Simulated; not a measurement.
# K2Ga4, r2SCAN with spin-orbit coupling: a self-consistent calculation at fixed positions

Program: an electronic-structure code (development build), plane waves with its own PAW datasets. The cell is a known structure type with other elements put in, then strained and with its atoms displaced. It was generated, and needn't be a real material.

## Input

Lengths are in Å, energies in eV and positions fractional. Keys for the starting density, mixing and convergence are left out.

```yaml
crystal:
  lattice:
    - [-0.075909, 5.515192, -0.073852]
    - [0.065939, -2.825738, 5.119787]
    - [4.640849, 2.6916, -0.010557]
  atoms:
    - { symbol: K, position: [0.123925, 0.070748, 0.939136] }
    - { symbol: K, position: [0.185745, 0.544868, 0.51456] }
    - { symbol: Ga, position: [0.704874, 0.047097, 0.703746] }
    - { symbol: Ga, position: [0.295341, 0.941838, 0.290382] }
    - { symbol: Ga, position: [0.637105, 0.555788, 0.86038] }
    - { symbol: Ga, position: [0.91158, 0.467387, 0.143234] }
kpoints:
  mp_grid: { grid: [4, 4, 4], shift: [0.0, 0.0, 0.5] }
magnetization:
  noncollinear: true
  spin_orbit: true
scf:
  occupations: { method: gaussian, width: 0.144 }
hamiltonian:
  pseudopotentials: { kind: paw_fr }
  xc: r2scan
basis:
  ecutwfc: 500
```

## Result

- Free energy: -18230.9060 eV per cell, -3038.4843 eV per atom (its zero depends on the PAW datasets)
- Energy extrapolated to zero smearing: -18230.8888 eV per cell
- Valence electrons: 70
- k-points at the start of the run: 32
- Spin: spinor wavefunctions, with every site's spin moment under 0.01 μB

Electrons near each atom are the smooth valence density's integral over a sphere (radii in Å: K 1.40, Ga 1.40). The spheres may overlap, only waves up to 11 Å⁻¹ are summed, and the values aren't ionic charges.

| Atom | Electrons |
|---|---|
| K 1 | 8.05 |
| K 2 | 8.13 |
| Ga 3 | 11.87 |
| Ga 4 | 11.90 |
| Ga 5 | 11.87 |
| Ga 6 | 11.87 |

Long-wave Fourier components of the smooth valence density, as its integral over the cell times exp(-iG·r), in electrons:

| h k l | d, Å | Re | Im |
|---|---|---|---|
| 0 1 0 | 5.081 | -0.71 | 1.22 |
| 0 0 1 | 4.677 | 7.47 | 2.88 |
| 1 -1 0 | 4.395 | -11.1 | -5.59 |
| 1 0 0 | 4.298 | 3.29 | 3.32 |
| 1 -1 1 | 4.289 | -2.53 | 4.65 |
| 1 0 1 | 4.232 | -14.7 | -0.49 |
| 0 1 1 | 3.460 | -3.91 | -0.98 |
| 0 1 -1 | 3.423 | -9.46 | -4.85 |
| 1 -2 0 | 2.807 | -5.51 | 1.41 |
| 1 -2 1 | 2.769 | -5.62 | -6.02 |
| 2 -1 1 | 2.756 | 0.62 | -3.10 |
| 1 1 0 | 2.733 | -1.36 | -13.6 |
| 1 1 1 | 2.724 | -13.8 | -10.5 |
| 1 -1 -1 | 2.667 | 21.2 | -23.3 |

This state isn't known to be the ground state.
